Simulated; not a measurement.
# NSb, PBE: a self-consistent calculation at fixed positions

Program: an electronic-structure code (development build), plane waves with its own PAW datasets. The cell is a known structure type with other elements put in, at an estimated volume. It was generated, and needn't be a real material.

## Input

Lengths are in Å, energies in eV and positions fractional. Keys for the starting density, mixing and convergence are left out.

```yaml
crystal:
  lattice:
    - [0.0, 2.704217, 2.704217]
    - [2.704217, 0.0, 2.704217]
    - [2.704217, 2.704217, 0.0]
  atoms:
    - { symbol: "N", position: [0.0, 0.0, 0.0] }
    - { symbol: Sb, position: [0.5, 0.5, 0.5] }
kpoints:
  mp_grid: { grid: [6, 6, 6], shift: [0.0, 0.0, 0.0] }
magnetization:
  spin_polarized: false
scf:
  occupations: { method: fermi_dirac }
  lower_state_search: "off"
hamiltonian:
  pseudopotentials: { kind: paw }
  xc: pbe
basis:
  ecutwfc: 420
```

## Result

- Free energy: -6866.1539 eV per cell, -3433.0770 eV per atom (its zero depends on the PAW datasets)
- Energy extrapolated to zero smearing: -6866.1511 eV per cell
- Valence electrons: 20
- k-points at the start of the run: 16
- Spin: not polarised

Electrons near each atom are the smooth valence density's integral over a sphere (radii in Å: N 1.02, Sb 1.40). The spheres may overlap, only waves up to 11 Å⁻¹ are summed, and the values aren't ionic charges.

| Atom | Electrons |
|---|---|
| N 1 | 4.42 |
| Sb 2 | 12.67 |

Long-wave Fourier components of the smooth valence density, as its integral over the cell times exp(-iG·r), in electrons:

| h k l | d, Å | Re | Im |
|---|---|---|---|
| 0 0 1 | 3.123 | -5.56 | 0.00 |
| 0 1 0 | 3.123 | -5.56 | 0.00 |
| 1 0 0 | 3.123 | -5.56 | 0.00 |
| 1 1 1 | 3.123 | -5.56 | 0.00 |
| 0 1 1 | 2.704 | 11.1 | 0.00 |
| 1 0 1 | 2.704 | 11.1 | 0.00 |
| 1 1 0 | 2.704 | 11.1 | 0.00 |
| 0 1 -1 | 1.912 | 7.34 | 0.00 |
| 1 0 -1 | 1.912 | 7.34 | 0.00 |
| 1 1 2 | 1.912 | 7.34 | 0.00 |
| 1 -1 0 | 1.912 | 7.34 | 0.00 |
| 1 2 1 | 1.912 | 7.34 | 0.00 |
| 2 1 1 | 1.912 | 7.34 | 0.00 |
| 0 1 2 | 1.631 | -3.31 | 0.00 |

This state isn't known to be the ground state.
